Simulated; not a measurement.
# TlSc3Ga, a composed functional: a self-consistent calculation at fixed positions

Program: an electronic-structure code (development build), plane waves with its own PAW datasets. The cell is a known structure type with other elements put in, then strained and with its atoms displaced. It was generated, and needn't be a real material.

## Input

Lengths are in Å, energies in eV and positions fractional. Keys for the starting density, mixing and convergence are left out.

```yaml
crystal:
  lattice:
    - [4.647861, -0.027034, -0.024295]
    - [-0.027034, 4.655421, 0.063536]
    - [-0.024295, 0.063536, 4.640723]
  atoms:
    - { symbol: Tl, position: [0.999089, 0.020853, 0.006845] }
    - { symbol: Sc, position: [0.998727, 0.573513, 0.561609] }
    - { symbol: Sc, position: [0.4899, 0.985829, 0.501989] }
    - { symbol: Sc, position: [0.529612, 0.542055, 0.975772] }
    - { symbol: Ga, position: [0.452903, 0.474707, 0.449071] }
kpoints:
  mp_grid: { grid: [2, 2, 2], shift: [0, 0, 0] }
magnetization:
  spin_polarized: false
scf:
  occupations: { method: fermi_dirac, width: 0.0626 }
hamiltonian:
  pseudopotentials: { kind: paw }
  xc:
    exchange: hjs_pbesol
    correlation: pbesol
    exx: { coeff: 0.163, omega: 0.217 }
basis:
  ecutwfc: 420
```

## Result

The hybrid ran on the mesh above. Its free energy and density were then corrected to a 4×4×4 mesh, by adding the change that a PBEsol run showed between the two meshes.

- Free energy: -21420.5348 eV per cell, -4284.1070 eV per atom (its zero depends on the PAW datasets)
- Valence electrons: 59
- k-points at the start of the run: 8
- Spin: not polarised

Electrons near each atom are the smooth valence density's integral over a sphere (radii in Å: Tl 1.40, Sc 1.40, Ga 1.40). The spheres may overlap, only waves up to 11 Å⁻¹ are summed, and the values aren't ionic charges.

| Atom | Electrons |
|---|---|
| Tl 1 | 11.43 |
| Sc 2 | 9.78 |
| Sc 3 | 9.79 |
| Sc 4 | 9.82 |
| Ga 5 | 13.16 |

Long-wave Fourier components of the smooth valence density, as its integral over the cell times exp(-iG·r), in electrons:

| h k l | d, Å | Re | Im |
|---|---|---|---|
| 0 1 0 | 4.654 | -8.53 | 3.69 |
| 1 0 0 | 4.647 | -9.07 | -2.13 |
| 0 0 1 | 4.639 | -8.64 | 0.65 |
| 0 1 1 | 3.331 | 7.18 | -1.78 |
| 1 -1 0 | 3.307 | 11.2 | 0.06 |
| 1 0 -1 | 3.300 | 11.5 | 0.33 |
| 1 1 0 | 3.270 | 9.59 | 2.26 |
| 1 0 1 | 3.267 | 9.26 | 8.31 |
| 0 1 -1 | 3.242 | 10.9 | -0.70 |
| 1 -1 -1 | 2.728 | 12.9 | 6.47 |
| 1 1 1 | 2.688 | 14.7 | -12.1 |
| 1 -1 1 | 2.660 | 15.0 | -1.66 |
| 1 1 -1 | 2.658 | 13.3 | -4.25 |
| 0 2 0 | 2.327 | 23.9 | -4.51 |

This state isn't known to be the ground state.
